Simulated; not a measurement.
# PbRb2Cl6, HSE06: a self-consistent calculation at fixed positions

Program: an electronic-structure code (development build), plane waves with its own PAW datasets. The cell is strained, with displaced atoms. It was generated, and needn't be a real material.

## Input

Lengths are in Å, energies in eV and positions fractional. Keys for the starting density, mixing and convergence are left out.

```yaml
crystal:
  lattice:
    - [-0.100667, 5.305657, 5.250846]
    - [5.255753, -0.1118, 5.261979]
    - [5.118391, 5.179427, 0.025563]
  atoms:
    - { symbol: Pb, position: [0.939564, 0.04445, 0.043351] }
    - { symbol: Rb, position: [0.220955, 0.2653, 0.263489] }
    - { symbol: Rb, position: [0.736203, 0.784048, 0.765083] }
    - { symbol: Cl, position: [0.747449, 0.254674, 0.226324] }
    - { symbol: Cl, position: [0.267196, 0.745719, 0.243315] }
    - { symbol: Cl, position: [0.202615, 0.796236, 0.764523] }
    - { symbol: Cl, position: [0.73449, 0.251517, 0.766835] }
    - { symbol: Cl, position: [0.255444, 0.218202, 0.769223] }
    - { symbol: Cl, position: [0.750534, 0.743765, 0.243989] }
kpoints:
  mp_grid: { grid: [2, 2, 2], shift: [0, 0, 0] }
magnetization:
  spin_polarized: false
scf:
  occupations: { method: cold, width: 0.0542 }
hamiltonian:
  pseudopotentials: { kind: paw }
  xc: hse06
basis:
  ecutwfc: 420
```

## Result

The hybrid ran on the mesh above. Its free energy and density were then corrected to a 3×3×3 mesh, by adding the change that a PBE run showed between the two meshes.

- Free energy: -24940.3899 eV per cell, -2771.1544 eV per atom (its zero depends on the PAW datasets)
- Valence electrons: 74
- k-points at the start of the run: 8
- Spin: not polarised

Electrons near each atom are the smooth valence density's integral over a sphere (radii in Å: Pb 1.40, Rb 1.40, Cl 1.28). The spheres may overlap, only waves up to 11 Å⁻¹ are summed, and the values aren't ionic charges.

| Atom | Electrons |
|---|---|
| Pb 1 | 12.15 |
| Rb 2 | 7.43 |
| Rb 3 | 7.43 |
| Cl 4 | 6.48 |
| Cl 5 | 6.15 |
| Cl 6 | 6.15 |
| Cl 7 | 6.21 |
| Cl 8 | 6.19 |
| Cl 9 | 6.18 |

Long-wave Fourier components of the smooth valence density, as the integral over the cell of the density times exp(-iG·r), in electrons:

| h k l | d, Å | Re | Im |
|---|---|---|---|
| 0 1 0 | 6.172 | 14.2 | -3.16 |
| 1 0 0 | 6.154 | 11.6 | 4.29 |
| 1 1 1 | 6.001 | 10.7 | -1.58 |
| 0 0 1 | 5.962 | 14.3 | -2.87 |
| 1 0 1 | 5.294 | 8.50 | 2.42 |
| 1 1 0 | 5.244 | 8.91 | 0.22 |
| 0 1 1 | 5.233 | 8.31 | -0.38 |
| 1 -1 0 | 3.809 | 8.78 | 4.73 |
| 2 1 1 | 3.731 | 9.68 | 3.70 |
| 0 1 -1 | 3.720 | 10.2 | -4.24 |
| 1 2 1 | 3.717 | 9.36 | -7.21 |
| 1 0 -1 | 3.691 | 8.42 | 6.62 |
| 1 1 2 | 3.641 | 9.23 | -5.59 |
| 2 0 1 | 3.227 | 7.48 | 4.01 |

This state isn't known to be the ground state.
